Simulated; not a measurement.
# Cs2PtBr6Na, r2SCAN: a self-consistent calculation at fixed positions

Program: an electronic-structure code (development build), plane waves with its own PAW datasets. The cell is a known structure type with other elements put in, then strained and with its atoms displaced. It was generated, and needn't be a real material.

## Input

Lengths are in Å, energies in eV and positions fractional. Keys for the starting density, mixing and convergence are left out.

```yaml
crystal:
  lattice:
    - [-0.008949, 5.49096, 5.497906]
    - [5.48104, 0.007544, 5.481413]
    - [5.488741, 5.482169, -0.000158]
  atoms:
    - { symbol: Cs, position: [0.252451, 0.246906, 0.248092] }
    - { symbol: Cs, position: [0.754772, 0.771686, 0.714504] }
    - { symbol: Pt, position: [0.003078, 0.973675, 0.013529] }
    - { symbol: Br, position: [0.767551, 0.254444, 0.228624] }
    - { symbol: Br, position: [0.244599, 0.743236, 0.245022] }
    - { symbol: Br, position: [0.254124, 0.761192, 0.765369] }
    - { symbol: Br, position: [0.75621, 0.228915, 0.782077] }
    - { symbol: Br, position: [0.251992, 0.231681, 0.763126] }
    - { symbol: Br, position: [0.744126, 0.773813, 0.240984] }
    - { symbol: Na, position: [0.497905, 0.507344, 0.489891] }
kpoints:
  mp_grid: { grid: [3, 3, 3], shift: [0.0, 0.0, 0.0] }
magnetization:
  spin_polarized: false
scf:
  occupations: { method: fermi_dirac }
  lower_state_search: "off"
hamiltonian:
  pseudopotentials: { kind: paw }
  xc: r2scan
basis:
  ecutwfc: 500
```

## Result

- Free energy: -42167.1394 eV per cell, -4216.7139 eV per atom (its zero depends on the PAW datasets)
- Energy extrapolated to zero smearing: -42167.0817 eV per cell
- Valence electrons: 87
- k-points at the start of the run: 14
- Spin: not polarised

Electrons near each atom are the smooth valence density's integral over a sphere (radii in Å: Cs 1.40, Pt 1.40, Br 1.40, Na 1.40). The spheres may overlap, only waves up to 11 Å⁻¹ are summed, and the values aren't ionic charges.

| Atom | Electrons |
|---|---|
| Cs 1 | 6.68 |
| Cs 2 | 6.68 |
| Pt 3 | 16.71 |
| Br 4 | 6.07 |
| Br 5 | 6.10 |
| Br 6 | 6.11 |
| Br 7 | 6.07 |
| Br 8 | 6.06 |
| Br 9 | 6.12 |
| Na 10 | 8.28 |

Long-wave Fourier components of the smooth valence density, as its integral over the cell times exp(-iG·r), in electrons:

| h k l | d, Å | Re | Im |
|---|---|---|---|
| 1 0 0 | 6.349 | 8.42 | -0.46 |
| 0 0 1 | 6.336 | 9.74 | -2.10 |
| 1 1 1 | 6.336 | 10.7 | 0.53 |
| 0 1 0 | 6.324 | 10.8 | 2.83 |
| 1 1 0 | 5.490 | 21.3 | 2.67 |
| 0 1 1 | 5.489 | 21.5 | 0.66 |
| 1 0 1 | 5.483 | 21.6 | -1.73 |
| 1 0 -1 | 3.888 | 20.6 | 0.42 |
| 2 1 1 | 3.885 | 20.7 | -0.29 |
| 1 -1 0 | 3.880 | 20.5 | -0.51 |
| 1 1 2 | 3.879 | 21.0 | 2.84 |
| 1 2 1 | 3.876 | 20.6 | 4.86 |
| 0 1 -1 | 3.874 | 20.3 | -1.05 |
| 2 1 0 | 3.316 | 4.17 | 1.61 |

This state isn't known to be the ground state.
